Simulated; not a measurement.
# Rh4Sn4, PBE: a self-consistent calculation at fixed positions

Program: an electronic-structure code (development build), plane waves with its own PAW datasets. The cell is a known structure type with other elements put in, then strained and with its atoms displaced. It was generated, and needn't be a real material.

## Input

Lengths are in Å, energies in eV and positions fractional. Keys for the starting density, mixing and convergence are left out.

```yaml
crystal:
  lattice:
    - [5.080445, -0.151888, -0.04985]
    - [-0.151226, 4.987648, 0.062097]
    - [2.347229, -0.004118, 5.411568]
  atoms:
    - { symbol: Rh, position: [0.22324, 0.860501, 0.066934] }
    - { symbol: Rh, position: [0.251991, 0.301527, 0.415082] }
    - { symbol: Rh, position: [0.808574, 0.176483, 0.869616] }
    - { symbol: Rh, position: [0.705513, 0.626975, 0.570588] }
    - { symbol: Sn, position: [0.178347, 0.868475, 0.625236] }
    - { symbol: Sn, position: [0.301919, 0.35264, 0.924608] }
    - { symbol: Sn, position: [0.800036, 0.059025, 0.354551] }
    - { symbol: Sn, position: [0.735102, 0.629557, 0.091936] }
kpoints:
  mp_grid: { grid: [4, 4, 4], shift: [0.0, 0.0, 0.5] }
magnetization:
  spin_polarized: false
scf:
  occupations: { method: fermi_dirac, width: 0.0446 }
  lower_state_search: "off"
hamiltonian:
  pseudopotentials: { kind: paw }
  xc: pbe
basis:
  ecutwfc: 420
```

## Result

- Free energy: -49708.7986 eV per cell, -6213.5998 eV per atom (its zero depends on the PAW datasets)
- Energy extrapolated to zero smearing: -49708.7893 eV per cell
- Valence electrons: 124
- k-points at the start of the run: 32
- Spin: not polarised

Electrons near each atom are the smooth valence density's integral over a sphere (radii in Å: Rh 1.40, Sn 1.40). The spheres may overlap, only waves up to 11 Å⁻¹ are summed, and the values aren't ionic charges.

| Atom | Electrons |
|---|---|
| Rh 1 | 16.53 |
| Rh 2 | 16.35 |
| Rh 3 | 16.44 |
| Rh 4 | 16.38 |
| Sn 5 | 12.57 |
| Sn 6 | 12.55 |
| Sn 7 | 12.63 |
| Sn 8 | 12.49 |

Long-wave Fourier components of the smooth valence density, as the integral over the cell of the density times exp(-iG·r), in electrons:

| h k l | d, Å | Re | Im |
|---|---|---|---|
| 0 0 1 | 5.433 | 2.24 | 1.57 |
| 0 1 0 | 4.980 | 4.58 | -1.78 |
| 1 0 0 | 4.673 | 6.93 | -0.22 |
| 1 0 1 | 4.518 | -2.45 | -2.45 |
| 0 1 1 | 3.716 | 3.57 | -3.01 |
| 0 1 -1 | 3.628 | 0.02 | 1.83 |
| 1 -1 0 | 3.524 | 18.2 | -4.46 |
| 1 -1 1 | 3.420 | -12.6 | -7.93 |
| 1 1 0 | 3.303 | 8.04 | -6.10 |
| 1 1 1 | 3.277 | 16.3 | 9.64 |
| 1 0 -1 | 3.010 | 2.41 | -3.16 |
| 1 0 2 | 2.887 | -4.93 | -7.16 |
| 0 0 2 | 2.717 | 22.3 | 2.48 |
| 1 -1 -1 | 2.642 | -14.8 | 3.09 |

This state isn't known to be the ground state.
